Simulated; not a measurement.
# N8, r2SCAN: a self-consistent calculation at fixed positions

Program: an electronic-structure code (development build), plane waves with its own PAW datasets. The cell is strained, with displaced atoms. It was generated, and needn't be a real material.

## Input

Lengths are in Å, energies in eV and positions fractional. Keys for the starting density, mixing and convergence are left out.

```yaml
crystal:
  lattice:
    - [5.6956585, -0.00672935, 0.00812448]
    - [-0.00672935, 5.70608304, 0.01587425]
    - [0.00812448, 0.01587425, 5.70256989]
  atoms:
    - { symbol: "N", position: [0.0509103, 0.06082262, 0.08565889] }
    - { symbol: "N", position: [0.42897628, 0.93396603, 0.56719527] }
    - { symbol: "N", position: [0.55017849, 0.44679164, 0.95028535] }
    - { symbol: "N", position: [0.91985271, 0.54291178, 0.44721372] }
    - { symbol: "N", position: [0.93480499, 0.93511028, 0.95371704] }
    - { symbol: "N", position: [0.58016534, 0.03878033, 0.45499278] }
    - { symbol: "N", position: [0.45562412, 0.55934134, 0.071867] }
    - { symbol: "N", position: [0.04931062, 0.44704581, 0.54751056] }
kpoints:
  mp_grid: { grid: [3, 3, 3], shift: [0.5, 0.0, 0.5] }
magnetization:
  spin_polarized: false
scf:
  occupations: { method: fermi_dirac, width: 0.0129 }
  lower_state_search: "off"
hamiltonian:
  pseudopotentials: { kind: paw }
  xc: r2scan
basis:
  ecutwfc: 500
```

## Result

- Free energy: -3076.5470 eV per cell, -384.5684 eV per atom (its zero depends on the PAW datasets)
- Energy extrapolated to zero smearing: -3076.5470 eV per cell
- Valence electrons: 40
- k-points at the start of the run: 14
- Spin: not polarised

Electrons near each atom are the smooth valence density's integral over a sphere (radii in Å: N 1.02). The spheres may overlap, only waves up to 11 Å⁻¹ are summed, and the values aren't ionic charges.

| Atom | Electrons |
|---|---|
| N 1 | 5.05 |
| N 2 | 5.08 |
| N 3 | 5.57 |
| N 4 | 5.60 |
| N 5 | 5.05 |
| N 6 | 5.09 |
| N 7 | 5.57 |
| N 8 | 5.60 |

Long-wave Fourier components of the smooth valence density, as its integral over the cell times exp(-iG·r), in electrons:

| h k l | d, Å | Re | Im |
|---|---|---|---|
| 0 1 0 | 5.706 | -0.29 | 0.70 |
| 0 0 1 | 5.702 | -0.49 | -1.12 |
| 1 0 0 | 5.696 | 0.01 | 1.52 |
| 0 1 1 | 4.045 | -0.35 | 0.18 |
| 1 -1 0 | 4.036 | 0.44 | 0.75 |
| 1 0 1 | 4.036 | -0.40 | -1.15 |
| 1 1 0 | 4.026 | 0.34 | -1.27 |
| 1 0 -1 | 4.024 | -0.95 | 0.58 |
| 0 1 -1 | 4.022 | 0.27 | -0.16 |
| 1 1 1 | 3.298 | 21.2 | 0.00 |
| 1 -1 -1 | 3.297 | 21.9 | 1.24 |
| 1 -1 1 | 3.291 | 23.1 | -1.99 |
| 1 1 -1 | 3.280 | 22.3 | 2.47 |
| 0 2 0 | 2.853 | 18.7 | 1.07 |

This state isn't known to be the ground state.
